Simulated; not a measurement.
# S2, PBE: a self-consistent calculation at fixed positions

Program: an electronic-structure code (development build), plane waves with its own PAW datasets. The system is an isolated atom, molecule or cluster in a periodic box.

## Input

Lengths are in Å, energies in eV and positions fractional. Keys for the starting density, mixing and convergence are left out.

```yaml
crystal:
  lattice:
    - [8.986955, 0.0, 0.0]
    - [0.0, 10.377125, 0.0]
    - [0.0, 0.0, 7.789097]
  atoms:
    - { symbol: S, position: [0.885291, 0.661557, 0.03257] }
    - { symbol: S, position: [0.702738, 0.763656, 0.066552] }
kpoints:
  mp_grid: { grid: [1, 1, 1], shift: [0.0, 0.0, 0.0] }
magnetization:
  spin_polarized: false
scf:
  occupations: { method: fermi_dirac }
  lower_state_search: "off"
hamiltonian:
  pseudopotentials: { kind: paw }
  xc: pbe
basis:
  ecutwfc: 420
```

## Result

- Free energy: -1802.5852 eV per cell, -901.2926 eV per atom (its zero depends on the PAW datasets)
- Energy extrapolated to zero smearing: -1802.4466 eV per cell
- Valence electrons: 12
- k-points at the start of the run: 1
- Spin: not polarised

Electrons near each atom are the smooth valence density's integral over a sphere (radii in Å: S 1.32). The spheres may overlap, only waves up to 11 Å⁻¹ are summed, and the values aren't ionic charges.

| Atom | Electrons |
|---|---|
| S 1 | 5.22 |
| S 2 | 5.22 |

Long-wave Fourier components of the smooth valence density, as its integral over the cell times exp(-iG·r), in electrons:

| h k l | d, Å | Re | Im |
|---|---|---|---|
| 0 1 0 | 10.377 | -2.46 | 10.3 |
| 1 0 0 | 8.987 | 2.50 | 8.81 |
| 0 0 1 | 7.789 | 9.92 | -3.19 |
| 1 1 0 | 6.793 | -9.73 | 0.41 |
| 1 -1 0 | 6.793 | 5.57 | -3.13 |
| 0 1 1 | 6.229 | 0.68 | 8.85 |
| 0 1 -1 | 6.229 | -4.94 | 8.12 |
| 1 0 1 | 5.886 | 4.72 | 7.08 |
| 1 0 -1 | 5.886 | -0.26 | 7.43 |
| 0 2 0 | 5.189 | -6.40 | -3.25 |
| 1 1 1 | 5.120 | -8.17 | 3.01 |
| 1 1 -1 | 5.120 | -7.96 | -2.20 |
| 1 -1 1 | 5.120 | 4.28 | -4.61 |
| 1 -1 -1 | 5.120 | 4.75 | -0.96 |

This state isn't known to be the ground state.
